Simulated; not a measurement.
# IRbO2, PBE: a self-consistent calculation at fixed positions

Program: an electronic-structure code (development build), plane waves with its own PAW datasets. The cell is a known structure type with other elements put in, at an estimated volume. It was generated, and needn't be a real material.

## Input

Lengths are in Å, energies in eV and positions fractional. Keys for the starting density, mixing and convergence are left out.

```yaml
crystal:
  lattice:
    - [3.469505, 2.018664, 0.0]
    - [3.469505, -2.018664, 0.0]
    - [0.151119, 0.0, -6.870684]
  atoms:
    - { symbol: I, position: [0.0, 0.0, 0.0] }
    - { symbol: Rb, position: [0.5, 0.5, 0.5] }
    - { symbol: O, position: [0.3343, 0.3343, 0.2067] }
    - { symbol: O, position: [0.6657, 0.6657, 0.7933] }
kpoints:
  mp_grid: { grid: [5, 5, 3], shift: [0.0, 0.0, 0.5] }
magnetization:
  spin_polarized: false
scf:
  occupations: { method: fermi_dirac, width: 0.0427 }
  lower_state_search: "off"
hamiltonian:
  pseudopotentials: { kind: paw }
  xc: pbe
basis:
  ecutwfc: 420
```

## Result

- Free energy: -11909.3833 eV per cell, -2977.3458 eV per atom (its zero depends on the PAW datasets)
- Energy extrapolated to zero smearing: -11909.3681 eV per cell
- Valence electrons: 38
- k-points at the start of the run: 24
- Spin: not polarised

Electrons near each atom are the smooth valence density's integral over a sphere (radii in Å: I 1.40, Rb 1.40, O 0.95). The spheres may overlap, only waves up to 11 Å⁻¹ are summed, and the values aren't ionic charges.

| Atom | Electrons |
|---|---|
| I 1 | 14.66 |
| Rb 2 | 7.58 |
| O 3 | 5.36 |
| O 4 | 5.36 |

Long-wave Fourier components of the smooth valence density, as its integral over the cell times exp(-iG·r), in electrons:

| h k l | d, Å | Re | Im |
|---|---|---|---|
| 0 0 1 | 6.871 | 10.7 | 0.00 |
| 0 1 0 | 3.489 | 1.31 | 0.00 |
| 1 0 0 | 3.489 | 1.31 | 0.00 |
| 1 1 0 | 3.469 | 11.4 | 0.00 |
| 0 0 2 | 3.435 | 7.52 | 0.00 |
| 0 1 1 | 3.125 | 5.94 | 0.00 |
| 1 0 1 | 3.125 | 5.94 | 0.00 |
| 1 1 1 | 3.124 | 12.4 | 0.00 |
| 0 1 -1 | 3.097 | 21.0 | 0.00 |
| 1 0 -1 | 3.097 | 21.0 | 0.00 |
| 1 1 -1 | 3.069 | -2.90 | 0.00 |
| 1 1 2 | 2.468 | 17.9 | 0.00 |
| 0 1 2 | 2.462 | 5.09 | 0.00 |
| 1 0 2 | 2.462 | 5.09 | 0.00 |

This state isn't known to be the ground state.
